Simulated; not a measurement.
# InPd2S4Ba, PBE: a self-consistent calculation at fixed positions

Program: an electronic-structure code (development build), plane waves with its own PAW datasets. The cell is a known structure type with other elements put in, at an estimated volume. It was generated, and needn't be a real material.

## Input

Lengths are in Å, energies in eV and positions fractional. Keys for the starting density, mixing and convergence are left out.

```yaml
crystal:
  lattice:
    - [-3.36545108, 3.36545108, 3.95149693]
    - [3.36545108, -3.36545108, 3.95149693]
    - [3.36545108, 3.36545108, -3.95149693]
  atoms:
    - { symbol: In, position: [0.5, 0.5, 0.0] }
    - { symbol: Pd, position: [0.75, 0.25, 0.5] }
    - { symbol: Pd, position: [0.25, 0.75, 0.5] }
    - { symbol: S, position: [0.5323, 0.5323, 0.3766] }
    - { symbol: S, position: [0.4677, 0.8443, 0.0] }
    - { symbol: S, position: [0.1557, 0.1557, 0.6234] }
    - { symbol: S, position: [0.8443, 0.4677, 0.0] }
    - { symbol: Ba, position: [0.0, 0.0, 0.0] }
kpoints:
  mp_grid: { grid: [4, 4, 4], shift: [0.5, 0.5, 0.5] }
magnetization:
  spin_polarized: false
scf:
  occupations: { method: cold, width: 0.0184 }
hamiltonian:
  pseudopotentials: { kind: paw }
  xc: pbe
basis:
  ecutwfc: 420
```

## Result

- Free energy: -29104.6547 eV per cell, -3638.0818 eV per atom (its zero depends on the PAW datasets)
- Energy extrapolated to zero smearing: -29104.6544 eV per cell
- Valence electrons: 83
- k-points at the start of the run: 11
- Spin: not polarised

Electrons near each atom are the smooth valence density's integral over a sphere (radii in Å: In 1.40, Pd 1.40, S 1.32, Ba 1.40). The spheres may overlap, only waves up to 11 Å⁻¹ are summed, and the values aren't ionic charges.

| Atom | Electrons |
|---|---|
| In 1 | 12.46 |
| Pd 2 | 17.08 |
| Pd 3 | 17.08 |
| S 4 | 5.50 |
| S 5 | 5.50 |
| S 6 | 5.50 |
| S 7 | 5.50 |
| Ba 8 | 7.36 |

Long-wave Fourier components of the smooth valence density, as its integral over the cell times exp(-iG·r), in electrons:

| h k l | d, Å | Re | Im |
|---|---|---|---|
| 0 1 0 | 5.124 | -7.68 | 0.00 |
| 0 1 -1 | 5.124 | -7.68 | 0.00 |
| 1 0 0 | 5.124 | -7.68 | 0.00 |
| 1 0 -1 | 5.124 | -7.68 | 0.00 |
| 0 0 1 | 4.760 | -11.1 | 0.00 |
| 1 -1 0 | 4.760 | -11.1 | 0.00 |
| 1 1 -1 | 3.951 | -19.0 | 0.00 |
| 1 -1 1 | 3.365 | 28.7 | 0.00 |
| 1 -1 -1 | 3.365 | 28.7 | 0.00 |
| 0 2 -1 | 3.040 | 33.9 | 8.58 |
| 1 1 0 | 3.040 | 33.9 | -8.58 |
| 1 1 -2 | 3.040 | 33.9 | -8.58 |
| 2 0 -1 | 3.040 | 33.9 | 8.58 |
| 0 1 1 | 2.813 | -2.73 | 5.09 |

This state isn't known to be the ground state.
